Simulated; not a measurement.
# Ba2IrO2Br, a composed functional: a self-consistent calculation at fixed positions

Program: an electronic-structure code (development build), plane waves with its own PAW datasets. The cell is a crystal's, with a point defect. It was generated, and needn't be a real material.

## Input

Lengths are in Å, energies in eV and positions fractional. Keys for the starting density, mixing and convergence are left out.

```yaml
crystal:
  lattice:
    - [-0.017489, 0.054088, 4.138431]
    - [0.046259, -4.38837, -0.057526]
    - [7.04453, 2.091544, -2.070849]
  atoms:
    - { symbol: Ba, position: [0.305876, 0.368264, 0.695027] }
    - { symbol: Ba, position: [0.67505, 0.621126, 0.300182] }
    - { symbol: Ir, position: [0.953557, 0.018655, 0.987054], spin: 1.0 }
    - { symbol: O, position: [0.048641, 0.544892, 0.007668] }
    - { symbol: Br, position: [0.176726, 0.123835, 0.314237] }
    - { symbol: O, position: [0.86432, 0.813386, 0.694884] }
kpoints:
  mp_grid: { grid: [3, 3, 2], shift: [0, 0, 0] }
magnetization:
  spin_polarized: true
scf:
  occupations: { method: fermi_dirac }
hamiltonian:
  pseudopotentials: { kind: paw }
  xc: { exchange: pbe, correlation: pbe, exx: { coeff: 0.442 } }
basis:
  ecutwfc: 420
```

## Result

The hybrid ran on the mesh above. Its free energy and density were then corrected to a 5×4×3 mesh, by adding the change that a PBE run showed between the two meshes.

- Free energy: -27769.4874 eV per cell, -4628.2479 eV per atom (its zero depends on the PAW datasets)
- Valence electrons: 56
- k-points at the start of the run: 10
- Spin: collinear, with every site's spin moment under 0.01 μB

Electrons near each atom are the smooth valence density's integral over a sphere (radii in Å: Ba 1.40, Ir 1.40, O 0.95, Br 1.40). The spheres may overlap, only waves up to 11 Å⁻¹ are summed, and the values aren't ionic charges.

| Atom | Electrons |
|---|---|
| Ba 1 | 7.38 |
| Ba 2 | 7.41 |
| Ir 3 | 15.95 |
| O 4 | 5.61 |
| Br 5 | 6.57 |
| O 6 | 5.63 |

Long-wave Fourier components of the smooth valence density, as its integral over the cell times exp(-iG·r), in electrons:

| h k l | d, Å | Re | Im |
|---|---|---|---|
| 0 0 1 | 7.058 | 11.8 | 0.97 |
| 0 1 0 | 4.214 | 5.20 | 1.52 |
| 0 1 -1 | 4.164 | 8.07 | -0.93 |
| 1 0 -1 | 3.979 | 14.7 | -0.45 |
| 1 0 0 | 3.962 | 17.9 | 1.95 |
| 0 0 2 | 3.529 | 3.00 | 0.43 |
| 0 1 1 | 3.243 | 5.45 | 0.43 |
| 0 1 -2 | 3.175 | 5.68 | -4.30 |
| 1 0 -2 | 3.119 | 13.5 | 0.80 |
| 1 0 1 | 3.095 | 13.5 | 4.14 |
| 1 -1 0 | 3.050 | 18.5 | 1.93 |
| 1 1 -1 | 2.971 | 19.9 | 4.55 |
| 1 -1 -1 | 2.821 | 1.51 | 2.08 |
| 1 -1 1 | 2.779 | -1.95 | 6.98 |

This state isn't known to be the ground state.
